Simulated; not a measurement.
# O4Sr2Ru, a composed functional: a self-consistent calculation at fixed positions

Program: an electronic-structure code (development build), plane waves with its own PAW datasets. The cell is strained, with displaced atoms. It was generated, and needn't be a real material.

## Input

Lengths are in Å, energies in eV and positions fractional. Keys for the starting density, mixing and convergence are left out.

```yaml
crystal:
  lattice:
    - [-0.026134, 3.961889, 0.080857]
    - [3.912459, -0.026134, 0.043041]
    - [1.872581, 1.835284, -6.462573]
  atoms:
    - { symbol: O, position: [0.024382, 0.499312, 0.97416] }
    - { symbol: O, position: [0.534119, 0.014577, 0.947381] }
    - { symbol: Sr, position: [0.361231, 0.31419, 0.286989] }
    - { symbol: Sr, position: [0.577252, 0.675691, 0.717984] }
    - { symbol: Ru, position: [0.054178, 0.965886, 0.982521] }
    - { symbol: O, position: [0.123649, 0.135748, 0.67528] }
    - { symbol: O, position: [0.8184, 0.759453, 0.33138] }
kpoints:
  mp_grid: { grid: [5, 5, 3], shift: [0.5, 0.5, 0.5] }
magnetization:
  spin_polarized: true
scf:
  occupations: { method: methfessel_paxton, width: 0.0102 }
hamiltonian:
  pseudopotentials: { kind: paw }
  xc: { exchange: r2scan, correlation: pbe }
basis:
  ecutwfc: 500
```

## Result

- Free energy: -15278.6460 eV per cell, -2182.6637 eV per atom (its zero depends on the PAW datasets)
- Energy extrapolated to zero smearing: -15278.6460 eV per cell
- Valence electrons: 60
- k-points at the start of the run: 38
- Spin: collinear
- Total spin moment of the cell: about 2.0 μB

Electrons near each atom are the smooth valence density's integral over a sphere (radii in Å: O 0.95, Sr 1.40, Ru 1.40). The spheres may overlap, only waves up to 11 Å⁻¹ are summed, and the values aren't ionic charges. The spin moments are the program's own, from other spheres that don't overlap.

| Atom | Electrons | Spin moment, μB |
|---|---|---|
| O 1 | 5.82 | 0.21 |
| O 2 | 5.82 | 0.17 |
| Sr 3 | 8.00 | 0.00 |
| Sr 4 | 8.17 | 0.01 |
| Ru 5 | 15.72 | 1.01 |
| O 6 | 5.67 | 0.05 |
| O 7 | 5.60 | 0.04 |

Long-wave Fourier components of the smooth valence density, as its integral over the cell times exp(-iG·r), in electrons:

| h k l | d, Å | Re | Im |
|---|---|---|---|
| 0 0 1 | 6.519 | 16.0 | 4.53 |
| 1 0 0 | 3.832 | 7.49 | -4.11 |
| 0 1 0 | 3.770 | 9.65 | 3.07 |
| 1 0 1 | 3.746 | 10.4 | -3.38 |
| 0 1 1 | 3.724 | 7.46 | 5.68 |
| 0 0 2 | 3.260 | 3.43 | 7.11 |
| 1 0 -1 | 2.988 | 7.02 | -3.47 |
| 0 1 -1 | 2.940 | 9.38 | -2.80 |
| 0 1 2 | 2.876 | 6.12 | 2.26 |
| 1 0 2 | 2.869 | 9.04 | -2.18 |
| 1 -1 0 | 2.802 | 15.0 | -3.52 |
| 1 1 1 | 2.763 | 16.0 | 5.49 |
| 1 -1 -1 | 2.587 | -1.49 | -1.41 |
| 1 1 0 | 2.586 | -5.40 | -1.80 |

This state isn't known to be the ground state.
